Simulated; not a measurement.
# Cs2C, a composed functional: a self-consistent calculation at fixed positions

Program: an electronic-structure code (development build), plane waves with its own PAW datasets. The cell is a known structure type with other elements put in, at an estimated volume. It was generated, and needn't be a real material.

## Input

Lengths are in Å, energies in eV and positions fractional. Keys for the starting density, mixing and convergence are left out.

```yaml
crystal:
  lattice:
    - [2.099926, 3.637175, 0.0]
    - [-2.099926, 3.637175, 0.0]
    - [0.0, -2.424783, 6.246491]
  atoms:
    - { symbol: Cs, position: [0.256, 0.256, 0.768] }
    - { symbol: Cs, position: [0.744, 0.744, 0.232] }
    - { symbol: C, position: [0.0, 0.0, 0.0] }
kpoints:
  mp_grid: { grid: [3, 3, 2], shift: [0, 0, 0] }
magnetization:
  spin_polarized: false
scf:
  occupations: { method: fermi_dirac, width: 0.0142 }
hamiltonian:
  pseudopotentials: { kind: paw }
  xc:
    exchange: pbe
    correlation: pbe
    exx: { coeff: 0.28, omega: 0.284 }
basis:
  ecutwfc: 420
```

## Result

The hybrid ran on the mesh above. Its free energy and density were then corrected to a 5×5×3 mesh, by adding the change that a PBE run showed between the two meshes.

- Free energy: -11597.1908 eV per cell, -3865.7303 eV per atom (its zero depends on the PAW datasets)
- Valence electrons: 22
- k-points at the start of the run: 8
- Spin: not polarised

Electrons near each atom are the smooth valence density's integral over a sphere (radii in Å: Cs 1.40, C 1.06). The spheres may overlap, only waves up to 11 Å⁻¹ are summed, and the values aren't ionic charges.

| Atom | Electrons |
|---|---|
| Cs 1 | 6.74 |
| Cs 2 | 6.74 |
| C 3 | 3.33 |

Long-wave Fourier components of the smooth valence density, as its integral over the cell times exp(-iG·r), in electrons:

| h k l | d, Å | Re | Im |
|---|---|---|---|
| 0 0 1 | 6.247 | 5.36 | 0.00 |
| 1 0 0 | 3.571 | 2.56 | 0.00 |
| 1 1 -1 | 3.571 | 2.62 | 0.00 |
| 0 1 0 | 3.571 | 2.56 | 0.00 |
| 1 0 -1 | 3.391 | -4.77 | 0.00 |
| 1 1 0 | 3.391 | -4.68 | 0.00 |
| 0 1 -1 | 3.391 | -4.77 | 0.00 |
| 0 0 2 | 3.123 | -3.76 | 0.00 |
| 1 0 1 | 2.873 | 7.57 | 0.00 |
| 1 1 -2 | 2.873 | 7.61 | 0.00 |
| 0 1 1 | 2.873 | 7.57 | 0.00 |
| 1 0 -2 | 2.610 | 1.23 | 0.00 |
| 0 1 -2 | 2.610 | 1.23 | 0.00 |
| 1 1 1 | 2.610 | 1.34 | 0.00 |

A later search on this cell and these settings reached a state 25 meV per atom lower, so the state above isn't the ground state.
